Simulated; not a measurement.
# Bi2O9SrTa2, a composed functional: a self-consistent calculation at fixed positions

Program: an electronic-structure code (development build), plane waves with its own PAW datasets. The cell is strained, with displaced atoms. It was generated, and needn't be a real material.

## Input

Lengths are in Å, energies in eV and positions fractional. Keys for the starting density, mixing and convergence are left out.

```yaml
crystal:
  lattice:
    - [-2.03818949, 2.09094771, 12.94550941]
    - [1.97506851, -1.9246583, 12.90967715]
    - [2.04693159, 1.9334004, -12.91953619]
  atoms:
    - { symbol: Bi, position: [0.18212542, 0.21734026, 0.99302574] }
    - { symbol: Bi, position: [0.81840318, 0.79493015, 0.00997642] }
    - { symbol: O, position: [0.49567542, 0.51617789, 0.01204774] }
    - { symbol: O, position: [0.35754888, 0.36832847, 0.03037795] }
    - { symbol: O, position: [0.6208628, 0.64309398, 0.96208497] }
    - { symbol: Sr, position: [0.01658899, 0.97678716, 0.99512422] }
    - { symbol: O, position: [0.73239918, 0.22003688, 0.45394088] }
    - { symbol: O, position: [0.23518766, 0.77459136, 0.50789157] }
    - { symbol: O, position: [0.57066179, 0.078981, 0.49057001] }
    - { symbol: O, position: [0.09492727, 0.5988055, 0.53829556] }
    - { symbol: O, position: [0.41257021, 0.94920274, 0.51282901] }
    - { symbol: O, position: [0.94424021, 0.45391225, 0.54059769] }
    - { symbol: Ta, position: [0.40584563, 0.40791162, 0.98072735] }
    - { symbol: Ta, position: [0.5853718, 0.57941754, 0.00448596] }
kpoints:
  mp_grid: { grid: [5, 5, 6], shift: [0.5, 0.5, 0.0] }
magnetization:
  spin_polarized: false
scf:
  occupations: { method: fermi_dirac }
  lower_state_search: "off"
hamiltonian:
  pseudopotentials: { kind: paw }
  xc: { exchange: r2scan, correlation: pbe }
basis:
  ecutwfc: 500
```

## Result

- Free energy: -53386.3106 eV per cell, -3813.3079 eV per atom (its zero depends on the PAW datasets)
- Energy extrapolated to zero smearing: -53386.3102 eV per cell
- Valence electrons: 120
- k-points at the start of the run: 76
- Spin: not polarised

Electrons near each atom are the smooth valence density's integral over a sphere (radii in Å: Bi 1.40, O 0.95, Sr 1.40, Ta 1.40). The spheres may overlap, only waves up to 11 Å⁻¹ are summed, and the values aren't ionic charges.

| Atom | Electrons |
|---|---|
| Bi 1 | 12.41 |
| Bi 2 | 12.39 |
| O 3 | 5.78 |
| O 4 | 5.79 |
| O 5 | 5.73 |
| Sr 6 | 8.01 |
| O 7 | 5.64 |
| O 8 | 5.65 |
| O 9 | 5.81 |
| O 10 | 5.81 |
| O 11 | 5.83 |
| O 12 | 5.82 |
| Ta 13 | 12.04 |
| Ta 14 | 11.88 |

Long-wave Fourier components of the smooth valence density, as the integral over the cell of the density times exp(-iG·r), in electrons:

| h k l | d, Å | Re | Im |
|---|---|---|---|
| 1 1 -1 | 12.927 | 2.92 | 0.54 |
| 2 2 -2 | 6.463 | 6.67 | -0.41 |
| 3 3 -3 | 4.309 | -21.7 | 0.91 |
| 1 0 0 | 3.984 | -12.1 | -3.32 |
| 1 0 -1 | 3.977 | -13.9 | -1.82 |
| 0 1 0 | 3.971 | -13.4 | 1.66 |
| 0 1 -1 | 3.968 | -15.1 | 2.66 |
| 2 1 -1 | 3.664 | -5.01 | 0.26 |
| 2 1 -2 | 3.651 | -5.58 | -0.52 |
| 1 2 -1 | 3.638 | -5.75 | 2.21 |
| 1 2 -2 | 3.628 | -3.33 | 1.31 |
| 4 4 -4 | 3.232 | -14.0 | 3.18 |
| 3 2 -2 | 3.196 | 29.7 | 0.65 |
| 3 2 -3 | 3.182 | 24.2 | -1.61 |

This state isn't known to be the ground state.
